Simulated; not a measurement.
# Br6Au2Rb2, HSE06: a self-consistent calculation at fixed positions

Program: an electronic-structure code (development build), plane waves with its own PAW datasets. The cell is strained, with displaced atoms. It was generated, and needn't be a real material.

## Input

Lengths are in Å, energies in eV and positions fractional. Keys for the starting density, mixing and convergence are left out.

```yaml
crystal:
  lattice:
    - [0.027406, 7.265921, 0.281117]
    - [3.062747, -3.407606, 5.403189]
    - [5.545897, 3.439844, -5.595342]
  atoms:
    - { symbol: Br, position: [0.306353, 0.240002, 0.632888] }
    - { symbol: Br, position: [0.688819, 0.797896, 0.394414] }
    - { symbol: Au, position: [0.975139, 0.004667, 0.009726] }
    - { symbol: Rb, position: [0.7809, 0.268081, 0.744777] }
    - { symbol: Rb, position: [0.22521, 0.699606, 0.247218] }
    - { symbol: Au, position: [0.51921, 0.502912, 0.486701] }
    - { symbol: Br, position: [0.290954, 0.22533, 0.139982] }
    - { symbol: Br, position: [0.199578, 0.742359, 0.835331] }
    - { symbol: Br, position: [0.736426, 0.751196, 0.836018] }
    - { symbol: Br, position: [0.828136, 0.241794, 0.162706] }
kpoints:
  mp_grid: { grid: [2, 2, 1], shift: [0, 0, 0] }
magnetization:
  spin_polarized: false
scf:
  occupations: { method: fermi_dirac, width: 0.02 }
hamiltonian:
  pseudopotentials: { kind: paw }
  xc: hse06
basis:
  ecutwfc: 420
```

## Result

The hybrid ran on the mesh above. Its free energy and density were then corrected to a 3×3×3 mesh, by adding the change that a PBE run showed between the two meshes.

- Free energy: -49561.1715 eV per cell, -4956.1172 eV per atom (its zero depends on the PAW datasets)
- Valence electrons: 98
- k-points at the start of the run: 4
- Spin: not polarised

Electrons near each atom are the smooth valence density's integral over a sphere (radii in Å: Br 1.40, Au 1.40, Rb 1.40). The spheres may overlap, only waves up to 11 Å⁻¹ are summed, and the values aren't ionic charges.

| Atom | Electrons |
|---|---|
| Br 1 | 6.25 |
| Br 2 | 6.40 |
| Au 3 | 18.23 |
| Rb 4 | 7.44 |
| Rb 5 | 7.44 |
| Au 6 | 18.14 |
| Br 7 | 6.09 |
| Br 8 | 6.05 |
| Br 9 | 6.20 |
| Br 10 | 6.56 |

Long-wave Fourier components of the smooth valence density, as its integral over the cell times exp(-iG·r), in electrons:

| h k l | d, Å | Re | Im |
|---|---|---|---|
| 0 0 1 | 7.618 | 4.22 | -1.12 |
| 1 0 0 | 6.311 | 0.62 | 4.18 |
| 0 1 0 | 6.055 | -0.12 | -0.63 |
| 1 -1 1 | 5.883 | -0.19 | 1.91 |
| 0 1 -1 | 5.598 | 29.1 | -1.45 |
| 1 0 1 | 5.547 | 29.7 | -0.62 |
| 1 -1 0 | 5.414 | 28.1 | 3.83 |
| 1 0 -1 | 4.378 | 38.3 | -1.28 |
| 0 1 1 | 4.184 | 30.4 | -1.32 |
| 1 -1 2 | 4.147 | 38.1 | 0.37 |
| 0 0 2 | 3.809 | 10.8 | -0.44 |
| 1 1 0 | 3.762 | 28.3 | 1.30 |
| 0 1 -2 | 3.753 | 24.6 | 4.10 |
| 1 -1 -1 | 3.681 | -8.78 | 3.84 |

This state isn't known to be the ground state.
